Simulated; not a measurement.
# Sb2Se6Li4, PBEsol with spin-orbit coupling: a self-consistent calculation at fixed positions

Program: an electronic-structure code (development build), plane waves with its own PAW datasets. The cell is a known structure type with other elements put in, then strained and with its atoms displaced. It was generated, and needn't be a real material.

## Input

Lengths are in Å, energies in eV and positions fractional. Keys for the starting density, mixing and convergence are left out.

```yaml
crystal:
  lattice:
    - [-0.010827, 7.192862, 0.01567]
    - [6.269949, -3.605828, -0.003819]
    - [3.994764, -0.020471, -6.708284]
  atoms:
    - { symbol: Sb, position: [0.153383, 0.509259, 0.806119] }
    - { symbol: Sb, position: [0.311073, 0.492247, 0.379993] }
    - { symbol: Se, position: [0.184819, 0.181583, 0.725524] }
    - { symbol: Se, position: [0.997532, 0.185559, 0.271321] }
    - { symbol: Se, position: [0.522878, 0.862882, 0.713948] }
    - { symbol: Se, position: [0.338116, 0.822478, 0.236877] }
    - { symbol: Se, position: [0.873171, 0.544967, 0.715641] }
    - { symbol: Se, position: [0.725513, 0.624898, 0.249584] }
    - { symbol: Li, position: [0.518346, 0.103834, 0.837394] }
    - { symbol: Li, position: [0.634547, 0.119405, 0.306137] }
    - { symbol: Li, position: [0.745897, 0.697352, 0.926408] }
    - { symbol: Li, position: [0.954155, 0.735918, 0.371185] }
kpoints:
  mp_grid: { grid: [3, 4, 3], shift: [0.5, 0.5, 0.0] }
magnetization:
  noncollinear: true
  spin_orbit: true
scf:
  occupations: { method: fermi_dirac, width: 0.129 }
hamiltonian:
  pseudopotentials: { kind: paw_fr }
  xc: pbesol
basis:
  ecutwfc: 420
```

## Result

- Free energy: -46180.8455 eV per cell, -3848.4038 eV per atom (its zero depends on the PAW datasets)
- Energy extrapolated to zero smearing: -46180.7480 eV per cell
- Valence electrons: 138
- k-points at the start of the run: 18
- Spin: spinor wavefunctions, with every site's spin moment under 0.01 μB

Electrons near each atom are the smooth valence density's integral over a sphere (radii in Å: Sb 1.40, Se 1.40, Li 1.40). The spheres may overlap, only waves up to 11 Å⁻¹ are summed, and the values aren't ionic charges.

| Atom | Electrons |
|---|---|
| Sb 1 | 13.33 |
| Sb 2 | 13.61 |
| Se 3 | 15.05 |
| Se 4 | 14.90 |
| Se 5 | 15.14 |
| Se 6 | 15.58 |
| Se 7 | 15.30 |
| Se 8 | 15.14 |
| Li 9 | 2.72 |
| Li 10 | 2.72 |
| Li 11 | 2.71 |
| Li 12 | 3.71 |

Long-wave Fourier components of the smooth valence density, as its integral over the cell times exp(-iG·r), in electrons:

| h k l | d, Å | Re | Im |
|---|---|---|---|
| 0 0 1 | 6.711 | -13.5 | 1.66 |
| 1 -1 0 | 5.982 | -1.52 | 22.7 |
| 1 0 0 | 5.980 | 6.96 | -15.3 |
| 0 1 1 | 5.933 | 11.9 | -1.12 |
| 0 1 0 | 5.385 | -18.5 | 13.2 |
| 1 -1 -1 | 5.283 | -10.8 | 6.24 |
| 1 0 1 | 5.256 | 6.84 | 8.69 |
| 1 0 -1 | 3.949 | -4.26 | -0.13 |
| 1 -1 1 | 3.938 | -0.30 | -15.7 |
| 0 1 2 | 3.871 | 8.07 | -22.8 |
| 1 -2 -1 | 3.615 | 18.4 | -52.1 |
| 1 1 1 | 3.606 | -8.55 | -41.0 |
| 2 -1 0 | 3.596 | 44.9 | -0.56 |
| 0 1 -1 | 3.430 | -3.28 | 4.73 |

This state isn't known to be the ground state.
